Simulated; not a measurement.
# SCe2In8, a composed functional: a self-consistent calculation at fixed positions

Program: an electronic-structure code (development build), plane waves with its own PAW datasets. The cell is a known structure type with other elements put in, then strained and with its atoms displaced. It was generated, and needn't be a real material.

## Input

Lengths are in Å, energies in eV and positions fractional. Keys for the starting density, mixing and convergence are left out.

```yaml
crystal:
  lattice:
    - [4.737152, -0.00429, 0.009559]
    - [-0.00429, 4.723157, 0.00464]
    - [0.024958, 0.012115, 12.256209]
  atoms:
    - { symbol: S, position: [0.020354, 0.014204, 0.498633] }
    - { symbol: Ce, position: [0.001447, 0.009805, 0.796062] }
    - { symbol: Ce, position: [0.98441, 0.992085, 0.185358] }
    - { symbol: In, position: [0.50198, 0.025762, 0.008977] }
    - { symbol: In, position: [0.987941, 0.482785, 0.00787] }
    - { symbol: In, position: [0.002633, 0.505651, 0.622022] }
    - { symbol: In, position: [0.473864, 0.978143, 0.619917] }
    - { symbol: In, position: [0.011487, 0.505959, 0.381103] }
    - { symbol: In, position: [0.49526, 0.997216, 0.377854] }
    - { symbol: In, position: [0.502672, 0.492787, 0.800621] }
    - { symbol: In, position: [0.487984, 0.502874, 0.185713] }
kpoints:
  mp_grid: { grid: [4, 4, 2], shift: [0.5, 0.5, 0.5] }
magnetization:
  spin_polarized: false
scf:
  occupations: { method: fermi_dirac }
  lower_state_search: "off"
hamiltonian:
  pseudopotentials: { kind: paw }
  xc: { exchange: { pbe: 0.67, rpw86: 0.33 }, correlation: pbesol }
basis:
  ecutwfc: 420
```

## Result

- Free energy: -59106.6724 eV per cell, -5373.3339 eV per atom (its zero depends on the PAW datasets)
- Energy extrapolated to zero smearing: -59106.3948 eV per cell
- Valence electrons: 134
- k-points at the start of the run: 16
- Spin: not polarised

Electrons near each atom are the smooth valence density's integral over a sphere (radii in Å: S 1.32, Ce 1.40, In 1.40). The spheres may overlap, only waves up to 11 Å⁻¹ are summed, and the values aren't ionic charges.

| Atom | Electrons |
|---|---|
| S 1 | 5.34 |
| Ce 2 | 9.38 |
| Ce 3 | 9.40 |
| In 4 | 11.49 |
| In 5 | 11.49 |
| In 6 | 11.54 |
| In 7 | 11.55 |
| In 8 | 11.50 |
| In 9 | 11.50 |
| In 10 | 11.49 |
| In 11 | 11.51 |

Long-wave Fourier components of the smooth valence density, as its integral over the cell times exp(-iG·r), in electrons:

| h k l | d, Å | Re | Im |
|---|---|---|---|
| 0 0 1 | 12.256 | -0.50 | -0.49 |
| 0 0 2 | 6.128 | -1.37 | -5.39 |
| 1 0 0 | 4.737 | -0.29 | -2.39 |
| 0 1 0 | 4.723 | -0.53 | -1.16 |
| 1 0 1 | 4.425 | -5.57 | 3.81 |
| 1 0 -1 | 4.412 | -6.53 | 3.03 |
| 0 1 1 | 4.410 | -5.44 | -4.36 |
| 0 1 -1 | 4.404 | -6.33 | -3.56 |
| 0 0 3 | 4.085 | 11.0 | -7.45 |
| 1 0 2 | 3.755 | 6.87 | 0.19 |
| 0 1 2 | 3.744 | 8.85 | -2.20 |
| 1 0 -2 | 3.740 | 8.29 | 0.16 |
| 0 1 -2 | 3.737 | 5.67 | -2.31 |
| 1 -1 0 | 3.348 | -19.3 | -0.47 |

This state isn't known to be the ground state.
